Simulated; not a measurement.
# PrSi6, PBE: a self-consistent calculation at fixed positions

Program: an electronic-structure code (development build), plane waves with its own PAW datasets. The cell is disordered. It was generated, and needn't be a real material.

## Input

Lengths are in Å, energies in eV and positions fractional. Keys for the starting density, mixing and convergence are left out.

```yaml
crystal:
  lattice:
    - [4.816486, 0.381887, -0.5871]
    - [-0.520255, 4.835728, -3.583845]
    - [0.973476, 1.182462, 5.124318]
  atoms:
    - { symbol: Pr, position: [0.147667, 0.786315, 0.833338] }
    - { symbol: Si, position: [0.854662, 0.115416, 0.589946] }
    - { symbol: Si, position: [0.412849, 0.945259, 0.386153] }
    - { symbol: Si, position: [0.628005, 0.157187, 0.109574] }
    - { symbol: Si, position: [0.2934, 0.289281, 0.852802] }
    - { symbol: Si, position: [0.816565, 0.642929, 0.319451] }
    - { symbol: Si, position: [0.133495, 0.299626, 0.317785] }
kpoints:
  mp_grid: { grid: [4, 4, 4], shift: [0.0, 0.0, 0.5] }
magnetization:
  spin_polarized: false
scf:
  occupations: { method: fermi_dirac }
  lower_state_search: "off"
hamiltonian:
  pseudopotentials: { kind: paw }
  xc: pbe
basis:
  ecutwfc: 420
```

## Result

- Free energy: -10747.8845 eV per cell, -1535.4121 eV per atom (its zero depends on the PAW datasets)
- Energy extrapolated to zero smearing: -10747.6608 eV per cell
- Valence electrons: 37
- k-points at the start of the run: 32
- Spin: not polarised

Electrons near each atom are the smooth valence density's integral over a sphere (radii in Å: Pr 1.40, Si 1.40). The spheres may overlap, only waves up to 11 Å⁻¹ are summed, and the values aren't ionic charges.

| Atom | Electrons |
|---|---|
| Pr 1 | 10.43 |
| Si 2 | 3.23 |
| Si 3 | 3.39 |
| Si 4 | 3.27 |
| Si 5 | 3.30 |
| Si 6 | 3.13 |
| Si 7 | 3.42 |

Long-wave Fourier components of the smooth valence density, as its integral over the cell times exp(-iG·r), in electrons:

| h k l | d, Å | Re | Im |
|---|---|---|---|
| 0 1 0 | 5.495 | 5.10 | 3.21 |
| 0 0 1 | 4.855 | 1.95 | 3.47 |
| 1 0 0 | 4.831 | 5.12 | -6.74 |
| 0 1 -1 | 4.736 | 5.28 | 0.28 |
| 1 1 0 | 3.803 | 2.86 | 3.41 |
| 1 0 1 | 3.633 | 6.32 | 0.48 |
| 1 -1 0 | 3.475 | -4.34 | -4.32 |
| 1 -1 1 | 3.435 | 1.53 | -5.69 |
| 1 1 -1 | 3.331 | 6.69 | -3.88 |
| 1 0 -1 | 3.248 | -4.54 | -6.42 |
| 0 1 1 | 3.064 | -4.11 | 3.05 |
| 0 2 -1 | 2.975 | -0.97 | 5.38 |
| 0 2 0 | 2.748 | -5.27 | 1.29 |
| 1 1 1 | 2.742 | -0.16 | 7.51 |

This state isn't known to be the ground state.
